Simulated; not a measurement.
# Ni4Hf8, PBEsol +U: a self-consistent calculation at fixed positions

Program: an electronic-structure code (development build), plane waves with its own PAW datasets. The cell is strained, with displaced atoms. It was generated, and needn't be a real material.

## Input

Lengths are in Å, energies in eV and positions fractional. Keys for the starting density, mixing and convergence are left out.

```yaml
crystal:
  lattice:
    - [-6.380491, 0.005053, 5.181898]
    - [3.228616, -3.222612, 2.634662]
    - [3.191265, 3.152964, 2.595273]
  atoms:
    - { symbol: Ni, position: [0.137501, 0.152186, 0.143662] }
    - { symbol: Ni, position: [0.642334, 0.635573, 0.652361] }
    - { symbol: Ni, position: [0.369754, 0.366884, 0.349137] }
    - { symbol: Ni, position: [0.891907, 0.880131, 0.867423] }
    - { symbol: Hf, position: [0.429268, 0.941935, 0.233949] }
    - { symbol: Hf, position: [0.923607, 0.42958, 0.730289] }
    - { symbol: Hf, position: [0.344039, 0.502776, 0.862039] }
    - { symbol: Hf, position: [0.83854, 0.981316, 0.335432] }
    - { symbol: Hf, position: [0.092776, 0.59898, 0.233709] }
    - { symbol: Hf, position: [0.590267, 0.088827, 0.741529] }
    - { symbol: Hf, position: [0.181219, 0.996778, 0.703258] }
    - { symbol: Hf, position: [0.676898, 0.50411, 0.128857] }
kpoints:
  mp_grid: { grid: [3, 4, 4], shift: [0.0, 0.5, 0.5] }
magnetization:
  spin_polarized: false
scf:
  occupations: { method: fermi_dirac }
  lower_state_search: "off"
hamiltonian:
  pseudopotentials: { kind: paw }
  xc: pbesol
  hubbard:
    projectors: all-electron-ortho-atomic
    sites: [{ species: Ni, l: d, u_eff: 2.71 }]
basis:
  ecutwfc: 420
```

## Result

- Free energy: -148001.8574 eV per cell, -12333.4881 eV per atom (its zero depends on the PAW datasets)
- Energy extrapolated to zero smearing: -148001.6577 eV per cell
- Valence electrons: 280
- k-points at the start of the run: 24
- Spin: not polarised

Electrons near each atom are the smooth valence density's integral over a sphere (radii in Å: Ni 1.38, Hf 1.40). The spheres may overlap, only waves up to 11 Å⁻¹ are summed, and the values aren't ionic charges.

| Atom | Electrons |
|---|---|
| Ni 1 | 18.10 |
| Ni 2 | 18.10 |
| Ni 3 | 18.08 |
| Ni 4 | 18.11 |
| Hf 5 | 24.07 |
| Hf 6 | 24.04 |
| Hf 7 | 24.15 |
| Hf 8 | 24.05 |
| Hf 9 | 24.10 |
| Hf 10 | 24.05 |
| Hf 11 | 24.08 |
| Hf 12 | 24.13 |

Eigenvalues of the Hubbard occupation matrices (for one spin):

- Ni 1 3d: 0.84 0.88 0.90 0.91 0.91
- Ni 2 3d: 0.85 0.86 0.90 0.91 0.91
- Ni 3 3d: 0.85 0.87 0.90 0.91 0.91
- Ni 4 3d: 0.84 0.88 0.89 0.91 0.91

Long-wave Fourier components of the smooth valence density, as its integral over the cell times exp(-iG·r), in electrons:

| h k l | d, Å | Re | Im |
|---|---|---|---|
| 1 0 0 | 8.047 | 0.13 | -0.80 |
| 0 1 0 | 5.053 | 0.95 | 1.63 |
| 0 0 1 | 4.970 | 14.6 | 2.40 |
| 1 -1 0 | 4.543 | 21.1 | -7.70 |
| 1 0 -1 | 4.490 | 19.2 | -7.68 |
| 1 1 0 | 4.057 | -10.4 | 5.33 |
| 0 1 1 | 4.053 | -13.2 | 1.43 |
| 2 0 0 | 4.024 | -4.65 | 0.92 |
| 1 0 1 | 4.008 | -13.8 | -6.11 |
| 1 -1 -1 | 3.958 | 0.41 | -1.34 |
| 2 -1 0 | 3.359 | 2.93 | 0.64 |
| 1 1 1 | 3.356 | 17.2 | 3.46 |
| 2 0 -1 | 3.341 | -6.20 | -4.43 |
| 2 -1 -1 | 3.200 | -12.7 | 4.13 |

This state isn't known to be the ground state.
